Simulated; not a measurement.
# Sr2S2Co2F2, PBE: a self-consistent calculation at fixed positions

Program: an electronic-structure code (development build), plane waves with its own PAW datasets. The cell is a known structure type with other elements put in, at an estimated volume. It was generated, and needn't be a real material.

## Input

Lengths are in Å, energies in eV and positions fractional. Keys for the starting density, mixing and convergence are left out.

```yaml
crystal:
  lattice:
    - [3.901939, 0.0, 0.0]
    - [0.0, 3.901939, 0.0]
    - [0.0, 0.0, 8.540669]
  atoms:
    - { symbol: Sr, position: [0.25, 0.25, 0.1677] }
    - { symbol: Sr, position: [0.75, 0.75, 0.8323] }
    - { symbol: S, position: [0.25, 0.25, 0.6648] }
    - { symbol: S, position: [0.75, 0.75, 0.3352] }
    - { symbol: Co, position: [0.25, 0.75, 0.0] }
    - { symbol: Co, position: [0.75, 0.25, 0.0] }
    - { symbol: F, position: [0.25, 0.75, 0.5] }
    - { symbol: F, position: [0.75, 0.25, 0.5] }
kpoints:
  mp_grid: { grid: [5, 5, 2], shift: [0.0, 0.0, 0.5] }
magnetization:
  spin_polarized: false
scf:
  occupations: { method: gaussian, width: 0.0152 }
  lower_state_search: "off"
hamiltonian:
  pseudopotentials: { kind: paw }
  xc: pbe
basis:
  ecutwfc: 420
```

## Result

- Free energy: -20750.9354 eV per cell, -2593.8669 eV per atom (its zero depends on the PAW datasets)
- Energy extrapolated to zero smearing: -20750.9334 eV per cell
- Valence electrons: 80
- k-points at the start of the run: 6
- Spin: not polarised

Electrons near each atom are the smooth valence density's integral over a sphere (radii in Å: Sr 1.40, S 1.32, Co 1.39, F 0.96). The spheres may overlap, only waves up to 11 Å⁻¹ are summed, and the values aren't ionic charges.

| Atom | Electrons |
|---|---|
| Sr 1 | 8.54 |
| Sr 2 | 8.54 |
| S 3 | 4.90 |
| S 4 | 4.90 |
| Co 5 | 16.86 |
| Co 6 | 16.86 |
| F 7 | 6.55 |
| F 8 | 6.55 |

Long-wave Fourier components of the smooth valence density, as its integral over the cell times exp(-iG·r), in electrons:

| h k l | d, Å | Re | Im |
|---|---|---|---|
| 0 0 1 | 8.541 | 22.2 | 0.00 |
| 0 0 2 | 4.270 | 31.0 | 0.00 |
| 0 1 1 | 3.549 | -4.01 | 0.00 |
| 0 1 -1 | 3.549 | 4.01 | 0.00 |
| 1 0 1 | 3.549 | -4.01 | 0.00 |
| 1 0 -1 | 3.549 | 4.01 | 0.00 |
| 0 1 2 | 2.881 | -11.6 | 0.00 |
| 0 1 -2 | 2.881 | 11.6 | 0.00 |
| 1 0 2 | 2.881 | -11.6 | 0.00 |
| 1 0 -2 | 2.881 | 11.6 | 0.00 |
| 0 0 3 | 2.847 | 10.0 | 0.00 |
| 1 1 0 | 2.759 | 22.0 | 0.00 |
| 1 -1 0 | 2.759 | -22.0 | 0.00 |
| 1 1 1 | 2.626 | 11.5 | 0.00 |

This state isn't known to be the ground state.
